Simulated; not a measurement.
# Ga2Sc3S8NaSe, PBE: a self-consistent calculation at fixed positions

Program: an electronic-structure code (development build), plane waves with its own PAW datasets. The cell is a crystal's, with a point defect. It was generated, and needn't be a real material.

## Input

Lengths are in Å, energies in eV and positions fractional. Keys for the starting density, mixing and convergence are left out.

```yaml
crystal:
  lattice:
    - [3.976816, 6.602511, -0.180244]
    - [-4.005166, 6.618879, -0.103007]
    - [-0.061863, -0.130983, 6.201672]
  atoms:
    - { symbol: Ga, position: [0.686868, 0.648512, 0.39378] }
    - { symbol: Ga, position: [0.345027, 0.311834, 0.581477] }
    - { symbol: Sc, position: [0.513815, 0.495683, 0.021552] }
    - { symbol: Sc, position: [0.021852, 0.48679, 0.019237] }
    - { symbol: Sc, position: [0.518126, 0.995884, 0.00076] }
    - { symbol: S, position: [0.660038, 0.68487, 0.754259] }
    - { symbol: S, position: [0.305323, 0.345797, 0.270196] }
    - { symbol: S, position: [0.388241, 0.795125, 0.272599] }
    - { symbol: S, position: [0.830712, 0.313342, 0.215516] }
    - { symbol: S, position: [0.827962, 0.780836, 0.240331] }
    - { symbol: S, position: [0.155773, 0.19102, 0.764464] }
    - { symbol: S, position: [0.173026, 0.656089, 0.715875] }
    - { symbol: S, position: [0.609207, 0.198743, 0.769146] }
    - { symbol: Na, position: [0.008397, 0.99658, 0.461123] }
    - { symbol: Se, position: [0.99253, 0.999352, 0.009015] }
kpoints:
  mp_grid: { grid: [3, 3, 3], shift: [0.0, 0.5, 0.0] }
magnetization:
  spin_polarized: false
scf:
  occupations: { method: fermi_dirac }
  lower_state_search: "off"
hamiltonian:
  pseudopotentials: { kind: paw }
  xc: pbe
basis:
  ecutwfc: 420
```

## Result

- Free energy: -28159.7712 eV per cell, -1877.3181 eV per atom (its zero depends on the PAW datasets)
- Energy extrapolated to zero smearing: -28159.7095 eV per cell
- Valence electrons: 132
- k-points at the start of the run: 14
- Spin: not polarised

Electrons near each atom are the smooth valence density's integral over a sphere (radii in Å: Ga 1.40, Sc 1.40, S 1.32, Na 1.40, Se 1.40). The spheres may overlap, only waves up to 11 Å⁻¹ are summed, and the values aren't ionic charges.

| Atom | Electrons |
|---|---|
| Ga 1 | 12.64 |
| Ga 2 | 12.79 |
| Sc 3 | 9.47 |
| Sc 4 | 9.51 |
| Sc 5 | 9.39 |
| S 6 | 5.36 |
| S 7 | 5.69 |
| S 8 | 5.44 |
| S 9 | 5.39 |
| S 10 | 5.57 |
| S 11 | 5.33 |
| S 12 | 5.21 |
| S 13 | 5.54 |
| Na 14 | 8.31 |
| Se 15 | 14.81 |

Long-wave Fourier components of the smooth valence density, as its integral over the cell times exp(-iG·r), in electrons:

| h k l | d, Å | Re | Im |
|---|---|---|---|
| 0 1 0 | 6.846 | -2.00 | -1.55 |
| 1 0 0 | 6.817 | 0.01 | 1.56 |
| 1 1 0 | 6.606 | -2.31 | 0.45 |
| 0 0 1 | 6.197 | 15.0 | -6.46 |
| 1 0 -1 | 4.677 | -5.36 | 7.91 |
| 1 1 -1 | 4.619 | 18.9 | 1.91 |
| 0 1 -1 | 4.606 | -4.78 | -3.44 |
| 0 1 1 | 4.582 | 18.8 | 1.14 |
| 1 0 1 | 4.499 | 18.7 | 0.92 |
| 1 1 1 | 4.426 | -4.70 | -2.21 |
| 1 -1 0 | 3.990 | 33.4 | -0.52 |
| 1 2 0 | 3.864 | 33.3 | 1.47 |
| 2 1 0 | 3.848 | 33.1 | -0.05 |
| 0 2 0 | 3.423 | 12.0 | -1.32 |

This state isn't known to be the ground state.
